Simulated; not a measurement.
# SrPt3, a composed functional: a self-consistent calculation at fixed positions

Program: an electronic-structure code (development build), plane waves with its own PAW datasets. The cell is a known structure type with other elements put in, then strained and with its atoms displaced. It was generated, and needn't be a real material.

## Input

Lengths are in Å, energies in eV and positions fractional. Keys for the starting density, mixing and convergence are left out.

```yaml
crystal:
  lattice:
    - [4.3829, -0.000293, 0.055649]
    - [-0.000293, 4.234664, 0.011558]
    - [0.055649, 0.011558, 4.241731]
  atoms:
    - { symbol: Sr, position: [0.979907, 0.975821, 0.007588] }
    - { symbol: Pt, position: [0.982325, 0.510983, 0.467096] }
    - { symbol: Pt, position: [0.48057, 0.997521, 0.495348] }
    - { symbol: Pt, position: [0.508993, 0.483795, 0.984209] }
kpoints:
  mp_grid: { grid: [3, 3, 3], shift: [0, 0, 0] }
magnetization:
  spin_polarized: false
scf:
  occupations: { method: fermi_dirac, width: 0.0385 }
hamiltonian:
  pseudopotentials: { kind: paw }
  xc:
    exchange: pbe
    correlation: pbe
    exx: [{ coeff: 0.254, omega: 1.089 }, { coeff: 0.136 }]
basis:
  ecutwfc: 420
```

## Result

The hybrid ran on the mesh above. Its free energy and density were then corrected to a 4×4×4 mesh, by adding the change that a PBE run showed between the two meshes.

- Free energy: -41118.2215 eV per cell, -10279.5554 eV per atom (its zero depends on the PAW datasets)
- Valence electrons: 64
- k-points at the start of the run: 14
- Spin: not polarised

Electrons near each atom are the smooth valence density's integral over a sphere (radii in Å: Sr 1.40, Pt 1.40). The spheres may overlap, only waves up to 11 Å⁻¹ are summed, and the values aren't ionic charges.

| Atom | Electrons |
|---|---|
| Sr 1 | 8.29 |
| Pt 2 | 16.86 |
| Pt 3 | 16.83 |
| Pt 4 | 16.83 |

Long-wave Fourier components of the smooth valence density, as its integral over the cell times exp(-iG·r), in electrons:

| h k l | d, Å | Re | Im |
|---|---|---|---|
| 1 0 0 | 4.382 | -7.42 | 1.49 |
| 0 0 1 | 4.241 | -7.13 | -2.20 |
| 0 1 0 | 4.235 | -7.34 | 0.76 |
| 1 0 1 | 3.087 | -5.94 | -1.91 |
| 1 -1 0 | 3.045 | -6.21 | -5.03 |
| 1 1 0 | 3.045 | -6.41 | -0.18 |
| 1 0 -1 | 3.009 | -6.19 | 4.57 |
| 0 1 1 | 3.005 | -6.14 | -0.69 |
| 0 1 -1 | 2.988 | -6.73 | -1.93 |
| 1 1 1 | 2.499 | 29.7 | 5.78 |
| 1 -1 1 | 2.490 | 29.4 | 3.78 |
| 1 -1 -1 | 2.457 | 29.3 | -1.71 |
| 1 1 -1 | 2.448 | 29.1 | 0.13 |
| 2 0 0 | 2.191 | 24.6 | 3.31 |

This state isn't known to be the ground state.
